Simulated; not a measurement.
# Ba2Re2S4, r2SCAN: a self-consistent calculation at fixed positions

Program: an electronic-structure code (development build), plane waves with its own PAW datasets. The cell is a known structure type with other elements put in, at an estimated volume. It was generated, and needn't be a real material.

## Input

Lengths are in Å, energies in eV and positions fractional. Keys for the starting density, mixing and convergence are left out.

```yaml
crystal:
  lattice:
    - [4.32467, 0.0, 0.0]
    - [0.0, 4.866497, 0.0]
    - [0.0, 0.0, 9.5849]
  atoms:
    - { symbol: Ba, position: [0.25, 0.75, 0.32245] }
    - { symbol: Ba, position: [0.75, 0.25, 0.67755] }
    - { symbol: Re, position: [0.75, 0.25, 0.0906] }
    - { symbol: Re, position: [0.25, 0.75, 0.9094] }
    - { symbol: S, position: [0.75, 0.75, 0.0557] }
    - { symbol: S, position: [0.25, 0.25, 0.9443] }
    - { symbol: S, position: [0.75, 0.25, 0.3473] }
    - { symbol: S, position: [0.25, 0.75, 0.6527] }
kpoints:
  mp_grid: { grid: [4, 4, 2], shift: [0.5, 0.0, 0.0] }
magnetization:
  spin_polarized: false
scf:
  occupations: { method: fermi_dirac }
  lower_state_search: "off"
hamiltonian:
  pseudopotentials: { kind: paw }
  xc: r2scan
basis:
  ecutwfc: 500
```

## Result

- Free energy: -37319.8595 eV per cell, -4664.9824 eV per atom (its zero depends on the PAW datasets)
- Energy extrapolated to zero smearing: -37319.7353 eV per cell
- Valence electrons: 74
- k-points at the start of the run: 12
- Spin: not polarised

Electrons near each atom are the smooth valence density's integral over a sphere (radii in Å: Ba 1.40, Re 1.40, S 1.32). The spheres may overlap, only waves up to 11 Å⁻¹ are summed, and the values aren't ionic charges.

| Atom | Electrons |
|---|---|
| Ba 1 | 7.34 |
| Ba 2 | 7.34 |
| Re 3 | 13.50 |
| Re 4 | 13.50 |
| S 5 | 5.51 |
| S 6 | 5.51 |
| S 7 | 5.37 |
| S 8 | 5.37 |

Long-wave Fourier components of the smooth valence density, as its integral over the cell times exp(-iG·r), in electrons:

| h k l | d, Å | Re | Im |
|---|---|---|---|
| 0 0 1 | 9.585 | 19.9 | 0.00 |
| 0 0 2 | 4.792 | 5.70 | 0.00 |
| 0 1 1 | 4.339 | -5.89 | 0.00 |
| 0 1 -1 | 4.339 | 5.89 | 0.00 |
| 1 0 1 | 3.942 | 10.9 | 0.00 |
| 1 0 -1 | 3.942 | -10.9 | 0.00 |
| 0 1 2 | 3.415 | -13.3 | 0.00 |
| 0 1 -2 | 3.415 | 13.3 | 0.00 |
| 1 1 0 | 3.233 | 25.6 | 0.00 |
| 1 -1 0 | 3.233 | -25.6 | 0.00 |
| 1 0 2 | 3.211 | 20.2 | 0.00 |
| 1 0 -2 | 3.211 | -20.2 | 0.00 |
| 0 0 3 | 3.195 | 13.6 | 0.00 |
| 1 1 1 | 3.063 | 2.79 | 0.00 |

This state isn't known to be the ground state.
